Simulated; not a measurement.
# W2Cl8S2, r2SCAN: a self-consistent calculation at fixed positions

Program: an electronic-structure code (development build), plane waves with its own PAW datasets. The cell is strained, with displaced atoms. It was generated, and needn't be a real material.

## Input

Lengths are in Å, energies in eV and positions fractional. Keys for the starting density, mixing and convergence are left out.

```yaml
crystal:
  lattice:
    - [8.472772, -0.018811, 0.026677]
    - [-2.271811, 5.856564, 0.02051]
    - [-1.728268, -0.109142, 6.89457]
  atoms:
    - { symbol: W, position: [0.767351, 0.106958, 0.238126] }
    - { symbol: W, position: [0.214356, 0.837264, 0.736642] }
    - { symbol: Cl, position: [0.520216, 0.07679, 0.257444] }
    - { symbol: Cl, position: [0.48502, 0.925782, 0.749261] }
    - { symbol: Cl, position: [0.085313, 0.108791, 0.342672] }
    - { symbol: Cl, position: [0.924724, 0.891052, 0.637768] }
    - { symbol: S, position: [0.70581, 0.318391, 0.96792] }
    - { symbol: S, position: [0.288398, 0.675342, 0.033369] }
    - { symbol: Cl, position: [0.716976, 0.463827, 0.451354] }
    - { symbol: Cl, position: [0.283388, 0.557696, 0.548173] }
    - { symbol: Cl, position: [0.905707, 0.769742, 0.157422] }
    - { symbol: Cl, position: [0.104636, 0.231508, 0.842872] }
kpoints:
  mp_grid: { grid: [3, 3, 3], shift: [0.5, 0.5, 0.5] }
magnetization:
  spin_polarized: false
scf:
  occupations: { method: fermi_dirac }
  lower_state_search: "off"
hamiltonian:
  pseudopotentials: { kind: paw }
  xc: r2scan
basis:
  ecutwfc: 500
```

## Result

- Free energy: -31270.9476 eV per cell, -2605.9123 eV per atom (its zero depends on the PAW datasets)
- Energy extrapolated to zero smearing: -31270.8046 eV per cell
- Valence electrons: 96
- k-points at the start of the run: 14
- Spin: not polarised

Electrons near each atom are the smooth valence density's integral over a sphere (radii in Å: W 1.40, Cl 1.28, S 1.32). The spheres may overlap, only waves up to 11 Å⁻¹ are summed, and the values aren't ionic charges.

| Atom | Electrons |
|---|---|
| W 1 | 12.29 |
| W 2 | 12.23 |
| Cl 3 | 6.42 |
| Cl 4 | 6.38 |
| Cl 5 | 6.18 |
| Cl 6 | 6.17 |
| S 7 | 5.12 |
| S 8 | 5.12 |
| Cl 9 | 6.08 |
| Cl 10 | 6.15 |
| Cl 11 | 6.09 |
| Cl 12 | 6.08 |

Long-wave Fourier components of the smooth valence density, as the integral over the cell of the density times exp(-iG·r), in electrons:

| h k l | d, Å | Re | Im |
|---|---|---|---|
| 1 0 0 | 7.684 | 7.56 | -0.28 |
| 0 0 1 | 6.900 | -2.62 | -0.47 |
| 0 1 0 | 5.851 | 19.8 | 3.12 |
| 1 0 -1 | 5.840 | -27.0 | 0.65 |
| 1 -1 0 | 5.747 | -13.9 | 1.14 |
| 1 -1 -1 | 4.809 | -12.3 | 3.91 |
| 1 0 1 | 4.635 | 23.1 | 1.94 |
| 0 1 -1 | 4.489 | 17.3 | 0.63 |
| 0 1 1 | 4.437 | -13.2 | -4.81 |
| 1 -1 1 | 4.106 | -1.96 | -0.64 |
| 1 1 0 | 4.016 | 18.4 | 3.72 |
| 2 -1 0 | 3.916 | 26.3 | 0.29 |
| 2 0 0 | 3.842 | -14.9 | -3.00 |
| 2 -1 -1 | 3.791 | 5.87 | -1.81 |

This state isn't known to be the ground state.
